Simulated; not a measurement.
# Rh6Hf2, LDA: a self-consistent calculation at fixed positions

Program: an electronic-structure code (development build), plane waves with its own PAW datasets. The cell is strained, with displaced atoms. It was generated, and needn't be a real material.

## Input

Lengths are in Å, energies in eV and positions fractional. Keys for the starting density, mixing and convergence are left out.

```yaml
crystal:
  lattice:
    - [7.818558, 0.02414, -0.007053]
    - [0.01207, 3.926896, 0.033831]
    - [-0.003527, 0.033831, 3.968259]
  atoms:
    - { symbol: Rh, position: [0.997371, 0.49281, 0.488729] }
    - { symbol: Rh, position: [0.477765, 0.49486, 0.501514] }
    - { symbol: Rh, position: [0.218979, 0.010498, 0.497281] }
    - { symbol: Rh, position: [0.750681, 0.012759, 0.48964] }
    - { symbol: Rh, position: [0.24566, 0.502493, 0.986672] }
    - { symbol: Rh, position: [0.745356, 0.501462, 0.02665] }
    - { symbol: Hf, position: [0.012921, 0.014004, 0.969706] }
    - { symbol: Hf, position: [0.494102, 0.993351, 0.976252] }
kpoints:
  mp_grid: { grid: [3, 5, 5], shift: [0.0, 0.5, 0.5] }
magnetization:
  spin_polarized: true
  magnetic_field: -153.52
scf:
  occupations: { method: fermi_dirac }
hamiltonian:
  pseudopotentials: { kind: paw }
  xc: lda
basis:
  ecutwfc: 420
```

## Result

- Free energy: -68630.7183 eV per cell, -8578.8398 eV per atom (its zero depends on the PAW datasets)
- Energy extrapolated to zero smearing: -68630.5895 eV per cell
- Valence electrons: 154
- k-points at the start of the run: 38
- Spin: collinear
- Total spin moment of the cell: about -0.1 μB

Electrons near each atom are the smooth valence density's integral over a sphere (radii in Å: Rh 1.40, Hf 1.40). The spheres may overlap, only waves up to 11 Å⁻¹ are summed, and the values aren't ionic charges. The spin moments are the program's own, from other spheres that don't overlap.

| Atom | Electrons | Spin moment, μB |
|---|---|---|
| Rh 1 | 16.50 | -0.01 |
| Rh 2 | 16.38 | -0.01 |
| Rh 3 | 16.58 | -0.01 |
| Rh 4 | 16.34 | -0.01 |
| Rh 5 | 16.52 | -0.01 |
| Rh 6 | 16.34 | -0.01 |
| Hf 7 | 24.38 | 0.00 |
| Hf 8 | 24.15 | 0.00 |

Long-wave Fourier components of the smooth valence density, as its integral over the cell times exp(-iG·r), in electrons:

| h k l | d, Å | Re | Im |
|---|---|---|---|
| 1 0 0 | 7.818 | 3.19 | -4.50 |
| 0 0 1 | 3.968 | 13.9 | 3.97 |
| 0 1 0 | 3.926 | 14.5 | -3.49 |
| 2 0 0 | 3.909 | 14.8 | -4.06 |
| 1 0 -1 | 3.541 | -6.69 | -0.93 |
| 1 0 1 | 3.536 | 1.39 | -1.25 |
| 1 1 0 | 3.518 | 2.35 | -3.37 |
| 1 -1 0 | 3.500 | 2.12 | 2.22 |
| 0 1 1 | 2.815 | 12.8 | 8.02 |
| 2 0 -1 | 2.787 | 11.9 | -8.50 |
| 2 0 1 | 2.782 | 12.3 | 4.66 |
| 2 1 0 | 2.779 | 13.4 | -7.49 |
| 0 1 -1 | 2.767 | 12.5 | -4.45 |
| 2 -1 0 | 2.762 | 14.2 | -6.74 |

This state isn't known to be the ground state.
